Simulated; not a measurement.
# Tm2, PBE: a self-consistent calculation at fixed positions

Program: an electronic-structure code (development build), plane waves with its own PAW datasets. The cell is a known structure type with other elements put in, at an estimated volume. It was generated, and needn't be a real material.

## Input

Lengths are in Å, energies in eV and positions fractional. Keys for the starting density, mixing and convergence are left out.

```yaml
crystal:
  lattice:
    - [3.520466, 0.0, 0.0]
    - [-1.760233, 3.048815, 0.0]
    - [0.0, 0.0, 5.610297]
  atoms:
    - { symbol: Tm, position: [0.33333, 0.66667, 0.25] }
    - { symbol: Tm, position: [0.66666, 0.33333, 0.75] }
kpoints:
  mp_grid: { grid: [6, 6, 3], shift: [0.0, 0.0, 0.0] }
magnetization:
  spin_polarized: false
scf:
  occupations: { method: cold, width: 0.1254 }
  lower_state_search: "off"
hamiltonian:
  pseudopotentials: { kind: paw }
  xc: pbe
basis:
  ecutwfc: 420
```

## Result

- Free energy: -25822.2494 eV per cell, -12911.1247 eV per atom (its zero depends on the PAW datasets)
- Energy extrapolated to zero smearing: -25822.3142 eV per cell
- Valence electrons: 46
- k-points at the start of the run: 14
- Spin: not polarised

Electrons near each atom are the smooth valence density's integral over a sphere (radii in Å: Tm 1.40). The spheres may overlap, only waves up to 11 Å⁻¹ are summed, and the values aren't ionic charges.

| Atom | Electrons |
|---|---|
| Tm 1 | 20.97 |
| Tm 2 | 20.97 |

Long-wave Fourier components of the smooth valence density, as its integral over the cell times exp(-iG·r), in electrons:

| h k l | d, Å | Re | Im |
|---|---|---|---|
| 0 1 0 | 3.049 | -15.9 | 0.00 |
| 1 0 0 | 3.049 | -15.9 | 0.00 |
| 1 -1 0 | 3.049 | -15.9 | 0.00 |
| 0 0 2 | 2.805 | -30.3 | 0.00 |
| 0 1 1 | 2.679 | 25.5 | 0.00 |
| 0 1 -1 | 2.679 | -25.5 | 0.00 |
| 1 0 1 | 2.679 | -25.5 | 0.00 |
| 1 0 -1 | 2.679 | 25.5 | 0.00 |
| 1 -1 1 | 2.679 | 25.5 | 0.00 |
| 1 -1 -1 | 2.679 | -25.5 | 0.00 |
| 0 1 2 | 2.064 | 12.1 | 0.00 |
| 0 1 -2 | 2.064 | 12.1 | 0.00 |
| 1 0 2 | 2.064 | 12.1 | 0.00 |
| 1 0 -2 | 2.064 | 12.1 | 0.00 |

This state isn't known to be the ground state.
